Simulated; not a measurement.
# V2Te2, r2SCAN: a self-consistent calculation at fixed positions

Program: an electronic-structure code (development build), plane waves with its own PAW datasets. The cell is a known structure type with other elements put in, at an estimated volume. It was generated, and needn't be a real material.

## Input

Lengths are in Å, energies in eV and positions fractional. Keys for the starting density, mixing and convergence are left out.

```yaml
crystal:
  lattice:
    - [5.83244423, 2.91622211, 2.91622211]
    - [2.91622211, 5.83244423, 2.91622211]
    - [2.91622211, 2.91622211, 5.83244423]
  atoms:
    - { symbol: V, position: [0.0, 0.0, 0.0], spin: 3.0 }
    - { symbol: V, position: [0.5, 0.5, 0.5], spin: -3.0 }
    - { symbol: Te, position: [0.25, 0.25, 0.25] }
    - { symbol: Te, position: [0.75, 0.75, 0.75] }
kpoints:
  mp_grid: { grid: [5, 5, 5], shift: [0.5, 0.5, 0.5] }
magnetization:
  spin_polarized: true
scf:
  occupations: { method: fermi_dirac }
hamiltonian:
  pseudopotentials: { kind: paw }
  xc: r2scan
basis:
  ecutwfc: 500
```

## Result

- Free energy: -19825.7330 eV per cell, -4956.4333 eV per atom (its zero depends on the PAW datasets)
- Energy extrapolated to zero smearing: -19825.7324 eV per cell
- Valence electrons: 58
- k-points at the start of the run: 19
- Spin: collinear
- Total spin moment of the cell: about 0.0 μB

Electrons near each atom are the smooth valence density's integral over a sphere (radii in Å: V 1.40, Te 1.40). The spheres may overlap, only waves up to 11 Å⁻¹ are summed, and the values aren't ionic charges. The spin moments are the program's own, from other spheres that don't overlap.

| Atom | Electrons | Spin moment, μB |
|---|---|---|
| V 1 | 11.75 | 2.74 |
| V 2 | 11.75 | -2.74 |
| Te 3 | 14.26 | 0.00 |
| Te 4 | 14.26 | 0.00 |

Long-wave Fourier components of the smooth valence density, as the integral over the cell of the density times exp(-iG·r), in electrons:

| h k l | d, Å | Re | Im |
|---|---|---|---|
| 1 0 1 | 3.367 | -2.75 | 0.00 |
| 1 1 0 | 3.367 | -2.75 | 0.00 |
| 0 1 1 | 3.367 | -2.75 | 0.00 |
| 2 2 2 | 3.367 | -2.70 | 0.00 |
| 1 1 2 | 2.916 | 34.6 | 0.00 |
| 2 1 1 | 2.916 | 34.6 | 0.00 |
| 1 2 1 | 2.916 | 34.6 | 0.00 |
| 0 1 -1 | 2.062 | 24.5 | 0.00 |
| 1 0 -1 | 2.062 | 24.5 | 0.00 |
| 1 -1 0 | 2.062 | 24.5 | 0.00 |
| 3 2 3 | 2.062 | 24.5 | 0.00 |
| 2 3 3 | 2.062 | 24.5 | 0.00 |
| 3 3 2 | 2.062 | 24.5 | 0.00 |
| 0 0 2 | 1.758 | 0.03 | 0.00 |

This state isn't known to be the ground state.
